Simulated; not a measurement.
# P2Zn2Ca, r2SCAN0: a self-consistent calculation at fixed positions

Program: an electronic-structure code (development build), plane waves with its own PAW datasets. The cell is a crystal's, with a point defect. It was generated, and needn't be a real material.

## Input

Lengths are in Å, energies in eV and positions fractional. Keys for the starting density, mixing and convergence are left out.

```yaml
crystal:
  lattice:
    - [1.975653, 3.443055, 0.005371]
    - [-2.02407, 3.471009, -0.060605]
    - [0.111691, -0.053986, 6.929557]
  atoms:
    - { symbol: P, position: [0.332311, 0.34812, 0.634476] }
    - { symbol: Zn, position: [0.653205, 0.70361, 0.375037] }
    - { symbol: Zn, position: [0.391772, 0.286779, 0.247578] }
    - { symbol: P, position: [0.640147, 0.678732, 0.701268] }
    - { symbol: Ca, position: [0.07835, 0.961448, 0.928881] }
kpoints:
  mp_grid: { grid: [3, 3, 2], shift: [0, 0, 0] }
magnetization:
  spin_polarized: false
scf:
  occupations: { method: fermi_dirac }
hamiltonian:
  pseudopotentials: { kind: paw }
  xc: r2scan0
basis:
  ecutwfc: 500
```

## Result

The hybrid ran on the mesh above. Its free energy and density were then corrected to a 5×5×3 mesh, by adding the change that an r2SCAN run showed between the two meshes.

- Free energy: -9987.0351 eV per cell, -1997.4070 eV per atom (its zero depends on the PAW datasets)
- Valence electrons: 44
- k-points at the start of the run: 10
- Spin: not polarised

Electrons near each atom are the smooth valence density's integral over a sphere (radii in Å: P 1.39, Zn 1.40, Ca 1.40). The spheres may overlap, only waves up to 11 Å⁻¹ are summed, and the values aren't ionic charges.

| Atom | Electrons |
|---|---|
| P 1 | 4.66 |
| Zn 2 | 11.44 |
| Zn 3 | 11.32 |
| P 4 | 4.94 |
| Ca 5 | 8.56 |

Long-wave Fourier components of the smooth valence density, as its integral over the cell times exp(-iG·r), in electrons:

| h k l | d, Å | Re | Im |
|---|---|---|---|
| 0 0 1 | 6.926 | -3.79 | -8.22 |
| 0 1 0 | 3.481 | -0.97 | 1.63 |
| 0 0 2 | 3.463 | -7.42 | 10.1 |
| 1 1 0 | 3.457 | -5.47 | -0.53 |
| 1 0 0 | 3.441 | -9.43 | -1.42 |
| 0 1 -1 | 3.156 | 11.5 | -8.72 |
| 1 1 -1 | 3.112 | 5.41 | -5.64 |
| 1 0 1 | 3.107 | 9.47 | 3.58 |
| 1 1 1 | 3.074 | 13.4 | 11.6 |
| 0 1 1 | 3.067 | 3.97 | 0.28 |
| 1 0 -1 | 3.057 | 8.13 | -17.3 |
| 0 1 -2 | 2.501 | 13.7 | 4.95 |
| 1 0 2 | 2.466 | 4.00 | 2.79 |
| 1 1 -2 | 2.466 | -0.94 | -6.33 |

This state isn't known to be the ground state.
